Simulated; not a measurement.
# Ru4Hf4Lu4, r2SCAN: a self-consistent calculation at fixed positions

Program: an electronic-structure code (development build), plane waves with its own PAW datasets. The cell is a known structure type with other elements put in, at an estimated volume. It was generated, and needn't be a real material.

## Input

Lengths are in Å, energies in eV and positions fractional. Keys for the starting density, mixing and convergence are left out.

```yaml
crystal:
  lattice:
    - [7.075849, 0.0, 0.0]
    - [0.0, 4.385976, 0.0]
    - [0.0, 0.0, 7.522788]
  atoms:
    - { symbol: Ru, position: [0.158, 0.25, 0.562] }
    - { symbol: Ru, position: [0.342, 0.75, 0.062] }
    - { symbol: Ru, position: [0.658, 0.25, 0.938] }
    - { symbol: Ru, position: [0.842, 0.75, 0.438] }
    - { symbol: Hf, position: [0.794, 0.25, 0.612] }
    - { symbol: Hf, position: [0.706, 0.75, 0.112] }
    - { symbol: Hf, position: [0.294, 0.25, 0.888] }
    - { symbol: Hf, position: [0.206, 0.75, 0.388] }
    - { symbol: Lu, position: [0.495, 0.25, 0.309] }
    - { symbol: Lu, position: [0.005, 0.75, 0.809] }
    - { symbol: Lu, position: [0.995, 0.25, 0.191] }
    - { symbol: Lu, position: [0.505, 0.75, 0.691] }
kpoints:
  mp_grid: { grid: [3, 4, 3], shift: [0.0, 0.5, 0.5] }
magnetization:
  spin_polarized: false
scf:
  occupations: { method: fermi_dirac }
  lower_state_search: "off"
hamiltonian:
  pseudopotentials: { kind: paw }
  xc: r2scan
basis:
  ecutwfc: 500
```

## Result

- Free energy: -145473.2057 eV per cell, -12122.7671 eV per atom (its zero depends on the PAW datasets)
- Energy extrapolated to zero smearing: -145473.0868 eV per cell
- Valence electrons: 268
- k-points at the start of the run: 8
- Spin: not polarised

Electrons near each atom are the smooth valence density's integral over a sphere (radii in Å: Ru 1.40, Hf 1.40, Lu 1.40). The spheres may overlap, only waves up to 11 Å⁻¹ are summed, and the values aren't ionic charges.

| Atom | Electrons |
|---|---|
| Ru 1 | 15.47 |
| Ru 2 | 15.47 |
| Ru 3 | 15.47 |
| Ru 4 | 15.47 |
| Hf 5 | 24.37 |
| Hf 6 | 24.37 |
| Hf 7 | 24.37 |
| Hf 8 | 24.37 |
| Lu 9 | 23.00 |
| Lu 10 | 23.00 |
| Lu 11 | 23.00 |
| Lu 12 | 23.00 |

Long-wave Fourier components of the smooth valence density, as its integral over the cell times exp(-iG·r), in electrons:

| h k l | d, Å | Re | Im |
|---|---|---|---|
| 1 0 1 | 5.154 | -14.5 | 0.00 |
| 1 0 -1 | 5.154 | -14.5 | 0.00 |
| 0 1 1 | 3.789 | -3.04 | 0.00 |
| 0 1 -1 | 3.789 | 3.04 | 0.00 |
| 0 0 2 | 3.761 | -11.2 | 0.00 |
| 2 0 0 | 3.538 | -8.61 | 0.00 |
| 1 1 1 | 3.340 | -20.6 | 0.00 |
| 1 1 -1 | 3.340 | -20.6 | 0.00 |
| 1 -1 1 | 3.340 | 20.6 | 0.00 |
| 1 -1 -1 | 3.340 | 20.6 | 0.00 |
| 1 0 2 | 3.321 | 46.9 | 0.00 |
| 1 0 -2 | 3.321 | -46.9 | 0.00 |
| 2 0 1 | 3.201 | -6.25 | 0.00 |
| 2 0 -1 | 3.201 | 6.25 | 0.00 |

This state isn't known to be the ground state.
